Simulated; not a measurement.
# GdC2, a composed functional: a self-consistent calculation at fixed positions

Program: an electronic-structure code (development build), plane waves with its own PAW datasets. The cell is a known structure type with other elements put in, then strained and with its atoms displaced. It was generated, and needn't be a real material.

## Input

Lengths are in Å, energies in eV and positions fractional. Keys for the starting density, mixing and convergence are left out.

```yaml
crystal:
  lattice:
    - [-0.063154, 3.713164, -0.040271]
    - [3.70624, -0.063154, 0.030108]
    - [1.796134, 1.858991, -3.038222]
  atoms:
    - { symbol: Gd, position: [0.997869, 0.006158, 0.012427] }
    - { symbol: C, position: [0.376425, 0.394618, 0.221849] }
    - { symbol: C, position: [0.626911, 0.591396, 0.784868] }
kpoints:
  mp_grid: { grid: [6, 6, 6], shift: [0.5, 0.5, 0.5] }
magnetization:
  spin_polarized: false
scf:
  occupations: { method: fermi_dirac }
hamiltonian:
  pseudopotentials: { kind: paw }
  xc: { exchange: r2scan, correlation: pbe }
basis:
  ecutwfc: 500
```

## Result

- Free energy: -9841.4086 eV per cell, -3280.4695 eV per atom (its zero depends on the PAW datasets)
- Energy extrapolated to zero smearing: -9841.3582 eV per cell
- Valence electrons: 26
- k-points at the start of the run: 108
- Spin: not polarised

Electrons near each atom are the smooth valence density's integral over a sphere (radii in Å: Gd 1.40, C 1.06). The spheres may overlap, only waves up to 11 Å⁻¹ are summed, and the values aren't ionic charges.

| Atom | Electrons |
|---|---|
| Gd 1 | 15.92 |
| C 2 | 4.20 |
| C 3 | 4.20 |

Long-wave Fourier components of the smooth valence density, as the integral over the cell of the density times exp(-iG·r), in electrons:

| h k l | d, Å | Re | Im |
|---|---|---|---|
| 1 0 1 | 3.196 | 6.83 | -0.58 |
| 0 1 0 | 3.184 | 6.93 | -0.61 |
| 0 1 1 | 3.139 | 7.28 | -1.36 |
| 1 0 0 | 3.135 | 7.46 | 0.18 |
| 0 0 1 | 3.032 | 11.3 | -0.84 |
| 1 -1 0 | 2.667 | 13.6 | 0.26 |
| 1 1 1 | 2.579 | 13.1 | -0.89 |
| 1 -1 1 | 2.030 | 7.59 | -0.23 |
| 1 -1 -1 | 1.976 | 6.45 | 0.84 |
| 1 1 2 | 1.968 | 6.80 | -1.16 |
| 1 1 0 | 1.960 | 6.71 | -0.16 |
| 2 0 1 | 1.855 | 7.78 | -0.38 |
| 0 2 1 | 1.852 | 7.71 | -0.76 |
| 1 0 2 | 1.792 | 6.01 | -0.80 |

This state isn't known to be the ground state. Spin polarisation was switched off, and a magnetic state may lie much lower.
